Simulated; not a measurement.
# F6Mg, a composed functional: a self-consistent calculation at fixed positions

Program: an electronic-structure code (development build), plane waves with its own PAW datasets. The system is an isolated atom, molecule or cluster in a periodic box.

## Input

Lengths are in Å, energies in eV and positions fractional. Keys for the starting density, mixing and convergence are left out.

```yaml
crystal:
  lattice:
    - [10.362982, 0.0, 0.0]
    - [0.0, 10.381802, 0.0]
    - [0.0, 0.0, 11.029641]
  atoms:
    - { symbol: F, position: [0.348347684, 0.600111672, 0.49440907] }
    - { symbol: F, position: [0.479953932, 0.472812546, 0.327292696] }
    - { symbol: F, position: [0.600093487, 0.652283798, 0.515697122] }
    - { symbol: F, position: [0.39875096, 0.347716202, 0.48886221] }
    - { symbol: F, position: [0.506592519, 0.524601407, 0.672707304] }
    - { symbol: Mg, position: [0.491107978, 0.500857664, 0.489175007] }
    - { symbol: F, position: [0.651652316, 0.387357232, 0.483209428] }
kpoints:
  mp_grid: { grid: [1, 1, 1], shift: [0.0, 0.0, 0.0] }
magnetization:
  spin_polarized: false
scf:
  occupations: { method: fermi_dirac }
  lower_state_search: "off"
hamiltonian:
  pseudopotentials: { kind: paw }
  xc: { exchange: r2scan, correlation: pbe }
basis:
  ecutwfc: 500
```

## Result

- Free energy: -6771.6796 eV per cell, -967.3828 eV per atom (its zero depends on the PAW datasets)
- Energy extrapolated to zero smearing: -6771.3393 eV per cell
- Valence electrons: 52
- k-points at the start of the run: 1
- Spin: not polarised

Electrons near each atom are the smooth valence density's integral over a sphere (radii in Å: F 0.96, Mg 1.40). The spheres may overlap, only waves up to 11 Å⁻¹ are summed, and the values aren't ionic charges.

| Atom | Electrons |
|---|---|
| F 1 | 6.52 |
| F 2 | 6.50 |
| F 3 | 6.45 |
| F 4 | 6.48 |
| F 5 | 6.43 |
| Mg 6 | 10.70 |
| F 7 | 6.44 |

Long-wave Fourier components of the smooth valence density, as its integral over the cell times exp(-iG·r), in electrons:

| h k l | d, Å | Re | Im |
|---|---|---|---|
| 0 0 1 | 11.030 | -43.3 | -1.42 |
| 0 1 0 | 10.382 | -41.6 | -0.49 |
| 1 0 0 | 10.363 | -42.0 | -1.16 |
| 0 1 1 | 7.560 | 30.2 | 1.64 |
| 0 1 -1 | 7.560 | 36.7 | -0.82 |
| 1 0 1 | 7.552 | 32.5 | 1.84 |
| 1 0 -1 | 7.552 | 35.2 | -0.10 |
| 1 1 0 | 7.334 | 34.6 | 1.64 |
| 1 -1 0 | 7.334 | 34.4 | 1.10 |
| 1 1 1 | 6.107 | -23.0 | -2.65 |
| 1 1 -1 | 6.107 | -30.9 | 0.08 |
| 1 -1 1 | 6.107 | -28.3 | -1.25 |
| 1 -1 -1 | 6.107 | -24.8 | -0.47 |
| 0 0 2 | 5.515 | 26.8 | 2.62 |

This state isn't known to be the ground state.
